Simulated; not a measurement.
# Sb2Ag2Cl2, PBE: a self-consistent calculation at fixed positions

Program: an electronic-structure code (development build), plane waves with its own PAW datasets. The cell is a known structure type with other elements put in, then strained and with its atoms displaced. It was generated, and needn't be a real material.

## Input

Lengths are in Å, energies in eV and positions fractional. Keys for the starting density, mixing and convergence are left out.

```yaml
crystal:
  lattice:
    - [4.695245, -0.035523, 0.066426]
    - [-0.035523, 4.609088, -0.012192]
    - [0.103542, -0.019004, 6.938771]
  atoms:
    - { symbol: Sb, position: [0.262401, 0.245978, 0.718078] }
    - { symbol: Sb, position: [0.752268, 0.727631, 0.27637] }
    - { symbol: Ag, position: [0.750328, 0.218449, 0.959926] }
    - { symbol: Ag, position: [0.161744, 0.694734, 0.975545] }
    - { symbol: Cl, position: [0.222573, 0.338089, 0.34478] }
    - { symbol: Cl, position: [0.786587, 0.729289, 0.695912] }
kpoints:
  mp_grid: { grid: [4, 4, 3], shift: [0.5, 0.5, 0.5] }
magnetization:
  spin_polarized: false
scf:
  occupations: { method: fermi_dirac }
  lower_state_search: "off"
hamiltonian:
  pseudopotentials: { kind: paw }
  xc: pbe
basis:
  ecutwfc: 420
```

## Result

- Free energy: -30307.5861 eV per cell, -5051.2643 eV per atom (its zero depends on the PAW datasets)
- Energy extrapolated to zero smearing: -30307.5025 eV per cell
- Valence electrons: 82
- k-points at the start of the run: 24
- Spin: not polarised

Electrons near each atom are the smooth valence density's integral over a sphere (radii in Å: Sb 1.40, Ag 1.40, Cl 1.28). The spheres may overlap, only waves up to 11 Å⁻¹ are summed, and the values aren't ionic charges.

| Atom | Electrons |
|---|---|
| Sb 1 | 12.94 |
| Sb 2 | 12.82 |
| Ag 3 | 17.96 |
| Ag 4 | 18.02 |
| Cl 5 | 6.14 |
| Cl 6 | 6.15 |

Long-wave Fourier components of the smooth valence density, as its integral over the cell times exp(-iG·r), in electrons:

| h k l | d, Å | Re | Im |
|---|---|---|---|
| 0 0 1 | 6.936 | 23.8 | 7.63 |
| 1 0 0 | 4.693 | 9.74 | 2.35 |
| 0 1 0 | 4.609 | -6.98 | -0.01 |
| 1 0 1 | 3.941 | 18.1 | 3.89 |
| 0 1 -1 | 3.848 | -14.9 | -2.35 |
| 1 0 -1 | 3.836 | -3.87 | 2.70 |
| 0 1 1 | 3.830 | 14.0 | 3.79 |
| 0 0 2 | 3.468 | 2.20 | 11.4 |
| 1 -1 0 | 3.313 | -0.90 | -1.31 |
| 1 1 0 | 3.264 | -4.80 | 14.2 |
| 1 -1 1 | 3.018 | -27.6 | -4.71 |
| 1 1 1 | 2.972 | 22.7 | 15.0 |
| 1 -1 -1 | 2.962 | -31.9 | 3.39 |
| 1 1 -1 | 2.934 | 28.3 | 7.67 |

This state isn't known to be the ground state.
